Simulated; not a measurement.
# Re4N8, r2SCAN: a self-consistent calculation at fixed positions

Program: an electronic-structure code (development build), plane waves with its own PAW datasets. The cell is strained, with displaced atoms. It was generated, and needn't be a real material.

## Input

Lengths are in Å, energies in eV and positions fractional. Keys for the starting density, mixing and convergence are left out.

```yaml
crystal:
  lattice:
    - [3.557916, -0.030985, -0.047931]
    - [-0.054759, 5.659979, -0.187074]
    - [-1.838987, -0.118954, 4.778472]
  atoms:
    - { symbol: Re, position: [0.348811, 0.338243, 0.191431] }
    - { symbol: Re, position: [0.674968, 0.824396, 0.310735] }
    - { symbol: Re, position: [0.60925, 0.660844, 0.790963] }
    - { symbol: Re, position: [0.347775, 0.154052, 0.712951] }
    - { symbol: "N", position: [0.191908, 0.042549, 0.027972] }
    - { symbol: "N", position: [0.785661, 0.539588, 0.455775] }
    - { symbol: "N", position: [0.79735, 0.980577, 0.972198] }
    - { symbol: "N", position: [0.200649, 0.469754, 0.526614] }
    - { symbol: "N", position: [0.217179, 0.627503, 0.015687] }
    - { symbol: "N", position: [0.738576, 0.147555, 0.479684] }
    - { symbol: "N", position: [0.749077, 0.3684, 0.988681] }
    - { symbol: "N", position: [0.25267, 0.877261, 0.515576] }
kpoints:
  mp_grid: { grid: [5, 3, 4], shift: [0.5, 0.0, 0.0] }
magnetization:
  spin_polarized: false
scf:
  occupations: { method: cold, width: 0.0407 }
  lower_state_search: "off"
hamiltonian:
  pseudopotentials: { kind: paw }
  xc: r2scan
basis:
  ecutwfc: 500
```

## Result

- Free energy: -46593.2381 eV per cell, -3882.7698 eV per atom (its zero depends on the PAW datasets)
- Energy extrapolated to zero smearing: -46593.2382 eV per cell
- Valence electrons: 100
- k-points at the start of the run: 31
- Spin: not polarised

Electrons near each atom are the smooth valence density's integral over a sphere (radii in Å: Re 1.40, N 1.02). The spheres may overlap, only waves up to 11 Å⁻¹ are summed, and the values aren't ionic charges.

| Atom | Electrons |
|---|---|
| Re 1 | 15.35 |
| Re 2 | 14.98 |
| Re 3 | 15.02 |
| Re 4 | 15.22 |
| N 5 | 5.69 |
| N 6 | 5.63 |
| N 7 | 5.58 |
| N 8 | 5.51 |
| N 9 | 5.30 |
| N 10 | 5.27 |
| N 11 | 5.38 |
| N 12 | 5.53 |

Long-wave Fourier components of the smooth valence density, as the integral over the cell of the density times exp(-iG·r), in electrons:

| h k l | d, Å | Re | Im |
|---|---|---|---|
| 0 1 0 | 5.652 | -0.72 | -0.11 |
| 0 0 1 | 4.746 | 0.28 | 0.23 |
| 0 1 -1 | 3.750 | -2.12 | -4.29 |
| 0 1 1 | 3.529 | -1.79 | -1.13 |
| 1 0 -1 | 3.360 | -2.30 | 0.93 |
| 1 0 0 | 3.301 | -16.9 | -0.73 |
| 1 -1 0 | 2.901 | 15.4 | 0.24 |
| 1 1 -1 | 2.893 | -6.13 | -0.28 |
| 1 -1 -1 | 2.884 | -2.84 | 1.84 |
| 0 2 0 | 2.826 | -3.80 | -2.09 |
| 1 1 0 | 2.803 | -12.4 | -0.29 |
| 0 2 -1 | 2.497 | -19.3 | -1.71 |
| 1 0 -2 | 2.396 | 32.7 | 1.18 |
| 0 0 2 | 2.373 | 0.73 | 0.93 |

This state isn't known to be the ground state.
